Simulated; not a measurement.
# Ag5Ba, a composed functional: a self-consistent calculation at fixed positions

Program: an electronic-structure code (development build), plane waves with its own PAW datasets. The cell is a slab in vacuum. It was generated, and needn't be a real material.

## Input

Lengths are in Å, energies in eV and positions fractional. Keys for the starting density, mixing and convergence are left out.

```yaml
crystal:
  lattice:
    - [4.567298, 0.0, 0.0]
    - [-0.010161, -5.6643, 0.0]
    - [0.0, 0.0, 12.046211]
  atoms:
    - { symbol: Ag, position: [0.531768, 0.348084, 0.27407] }
    - { symbol: Ag, position: [0.488172, 0.564652, 0.069512] }
    - { symbol: Ag, position: [0.521631, 0.865195, 0.295176] }
    - { symbol: Ba, position: [0.982073, 0.05726, 0.068628] }
    - { symbol: Ag, position: [0.977511, 0.080608, 0.350115] }
    - { symbol: Ag, position: [0.032933, 0.615366, 0.225436] }
kpoints:
  mp_grid: { grid: [4, 3, 1], shift: [0.5, 0.0, 0.0] }
magnetization:
  spin_polarized: false
scf:
  occupations: { method: fermi_dirac, width: 0.0693 }
  lower_state_search: "off"
hamiltonian:
  pseudopotentials: { kind: paw }
  xc: { exchange: r2scan, correlation: pbe }
basis:
  ecutwfc: 500
```

## Result

- Free energy: -43979.5407 eV per cell, -7329.9235 eV per atom (its zero depends on the PAW datasets)
- Energy extrapolated to zero smearing: -43979.5083 eV per cell
- Valence electrons: 105
- k-points at the start of the run: 6
- Spin: not polarised

Electrons near each atom are the smooth valence density's integral over a sphere (radii in Å: Ag 1.40, Ba 1.40). The spheres may overlap, only waves up to 11 Å⁻¹ are summed, and the values aren't ionic charges.

| Atom | Electrons |
|---|---|
| Ag 1 | 18.08 |
| Ag 2 | 18.01 |
| Ag 3 | 18.13 |
| Ba 4 | 7.32 |
| Ag 5 | 18.07 |
| Ag 6 | 18.09 |

Long-wave Fourier components of the smooth valence density, as the integral over the cell of the density times exp(-iG·r), in electrons:

| h k l | d, Å | Re | Im |
|---|---|---|---|
| 0 0 1 | 12.046 | 9.03 | -80.9 |
| 0 0 2 | 6.023 | -36.5 | 6.60 |
| 0 1 0 | 5.664 | -5.63 | 6.16 |
| 0 1 1 | 5.126 | -15.5 | 12.0 |
| 0 1 -1 | 5.126 | -24.8 | 5.56 |
| 1 0 0 | 4.567 | -10.0 | 3.73 |
| 1 0 1 | 4.271 | -5.66 | 3.15 |
| 1 0 -1 | 4.271 | -12.5 | -9.74 |
| 0 1 2 | 4.126 | 11.5 | 23.3 |
| 0 1 -2 | 4.126 | -10.0 | -28.0 |
| 0 0 3 | 4.015 | 30.6 | 12.6 |
| 1 0 2 | 3.639 | -3.79 | 2.32 |
| 1 0 -2 | 3.639 | 6.45 | -7.37 |
| 1 -1 0 | 3.559 | 13.2 | 8.84 |

This state isn't known to be the ground state.
